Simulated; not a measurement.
# Co2Cl4, ωPBEh: a self-consistent calculation at fixed positions

Program: an electronic-structure code (development build), plane waves with its own PAW datasets. The cell is a known structure type with other elements put in, at an estimated volume. It was generated, and needn't be a real material.

## Input

Lengths are in Å, energies in eV and positions fractional. Keys for the starting density, mixing and convergence are left out.

```yaml
crystal:
  lattice:
    - [5.81441265, 0.0, 0.0]
    - [0.0, 5.81441265, 0.0]
    - [0.0, 0.0, 3.85601685]
  atoms:
    - { symbol: Co, position: [0.0, 0.0, 0.0], spin: 3.0 }
    - { symbol: Co, position: [0.5, 0.5, 0.5], spin: -3.0 }
    - { symbol: Cl, position: [0.30356, 0.30356, 0.0] }
    - { symbol: Cl, position: [0.19644, 0.80356, 0.5] }
    - { symbol: Cl, position: [0.69644, 0.69644, 0.0] }
    - { symbol: Cl, position: [0.80356, 0.19644, 0.5] }
kpoints:
  mp_grid: { grid: [3, 3, 5], shift: [0, 0, 0] }
magnetization:
  spin_polarized: true
scf:
  occupations: { method: gaussian, width: 0.117 }
hamiltonian:
  pseudopotentials: { kind: paw }
  xc: wpbeh
basis:
  ecutwfc: 420
```

## Result

- Free energy: -14579.9080 eV per cell, -2429.9847 eV per atom (its zero depends on the PAW datasets)
- Energy extrapolated to zero smearing: -14579.9080 eV per cell
- Valence electrons: 62
- k-points at the start of the run: 12
- Spin: collinear
- Total spin moment of the cell: about 0.0 μB

Electrons near each atom are the smooth valence density's integral over a sphere (radii in Å: Co 1.39, Cl 1.28). The spheres may overlap, only waves up to 11 Å⁻¹ are summed, and the values aren't ionic charges. The spin moments are the program's own, from other spheres that don't overlap.

| Atom | Electrons | Spin moment, μB |
|---|---|---|
| Co 1 | 15.85 | 2.71 |
| Co 2 | 15.85 | -2.71 |
| Cl 3 | 6.26 | -0.03 |
| Cl 4 | 6.26 | 0.03 |
| Cl 5 | 6.26 | -0.03 |
| Cl 6 | 6.26 | 0.03 |

Long-wave Fourier components of the smooth valence density, as its integral over the cell times exp(-iG·r), in electrons:

| h k l | d, Å | Re | Im |
|---|---|---|---|
| 1 1 0 | 4.111 | 30.0 | 0.00 |
| 1 -1 0 | 4.111 | 30.0 | 0.00 |
| 0 1 1 | 3.214 | 20.4 | 0.00 |
| 0 1 -1 | 3.214 | 20.4 | 0.00 |
| 1 0 1 | 3.214 | 20.4 | 0.00 |
| 1 0 -1 | 3.214 | 20.4 | 0.00 |
| 0 2 0 | 2.907 | 14.0 | 0.00 |
| 2 0 0 | 2.907 | 14.0 | 0.00 |
| 1 1 1 | 2.813 | -11.3 | 0.00 |
| 1 1 -1 | 2.813 | -11.3 | 0.00 |
| 1 -1 1 | 2.813 | 11.3 | 0.00 |
| 1 -1 -1 | 2.813 | 11.3 | 0.00 |
| 1 2 0 | 2.600 | 6.55 | 0.00 |
| 1 -2 0 | 2.600 | -6.55 | 0.00 |

This state isn't known to be the ground state.
